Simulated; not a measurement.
# Se2Sc2, RPBE: a self-consistent calculation at fixed positions

Program: an electronic-structure code (development build), plane waves with its own PAW datasets. The cell is strained, with displaced atoms. It was generated, and needn't be a real material.

## Input

Lengths are in Å, energies in eV and positions fractional. Keys for the starting density, mixing and convergence are left out.

```yaml
crystal:
  lattice:
    - [-2.782126, 5.68207, 2.761569]
    - [2.765118, 0.006553, 2.731454]
    - [2.712034, 2.776171, 0.059636]
  atoms:
    - { symbol: Se, position: [0.247036, 0.734976, 0.565995] }
    - { symbol: Se, position: [0.809051, 0.355511, 0.42856] }
    - { symbol: Sc, position: [0.01853, 0.035795, 0.920103] }
    - { symbol: Sc, position: [0.473368, 0.612241, 0.919428] }
kpoints:
  mp_grid: { grid: [3, 6, 6], shift: [0.5, 0.0, 0.0] }
magnetization:
  spin_polarized: false
scf:
  occupations: { method: fermi_dirac }
  lower_state_search: "off"
hamiltonian:
  pseudopotentials: { kind: paw }
  xc: rpbe
basis:
  ecutwfc: 420
```

## Result

- Free energy: -15234.8667 eV per cell, -3808.7167 eV per atom (its zero depends on the PAW datasets)
- Energy extrapolated to zero smearing: -15234.8240 eV per cell
- Valence electrons: 54
- k-points at the start of the run: 56
- Spin: not polarised

Electrons near each atom are the smooth valence density's integral over a sphere (radii in Å: Se 1.40, Sc 1.40). The spheres may overlap, only waves up to 11 Å⁻¹ are summed, and the values aren't ionic charges.

| Atom | Electrons |
|---|---|
| Se 1 | 15.45 |
| Se 2 | 15.25 |
| Sc 3 | 9.89 |
| Sc 4 | 9.65 |

Long-wave Fourier components of the smooth valence density, as the integral over the cell of the density times exp(-iG·r), in electrons:

| h k l | d, Å | Re | Im |
|---|---|---|---|
| 1 0 0 | 6.423 | 5.66 | -3.68 |
| 1 0 1 | 3.314 | 6.45 | -2.60 |
| 0 1 1 | 3.314 | -1.27 | 3.63 |
| 0 1 0 | 3.278 | -6.74 | 5.30 |
| 2 0 0 | 3.211 | -6.99 | 8.04 |
| 1 1 1 | 3.200 | -7.06 | 10.6 |
| 1 -1 0 | 3.189 | -11.3 | 3.44 |
| 0 0 1 | 3.108 | -8.87 | 6.05 |
| 2 0 1 | 2.806 | 29.4 | -0.77 |
| 1 -1 -1 | 2.742 | 30.6 | 1.65 |
| 1 1 0 | 2.708 | 25.7 | -12.5 |
| 2 -1 0 | 2.565 | 2.58 | -4.81 |
| 2 1 1 | 2.559 | -5.14 | 3.24 |
| 1 0 -1 | 2.466 | -11.6 | 0.84 |

This state isn't known to be the ground state.
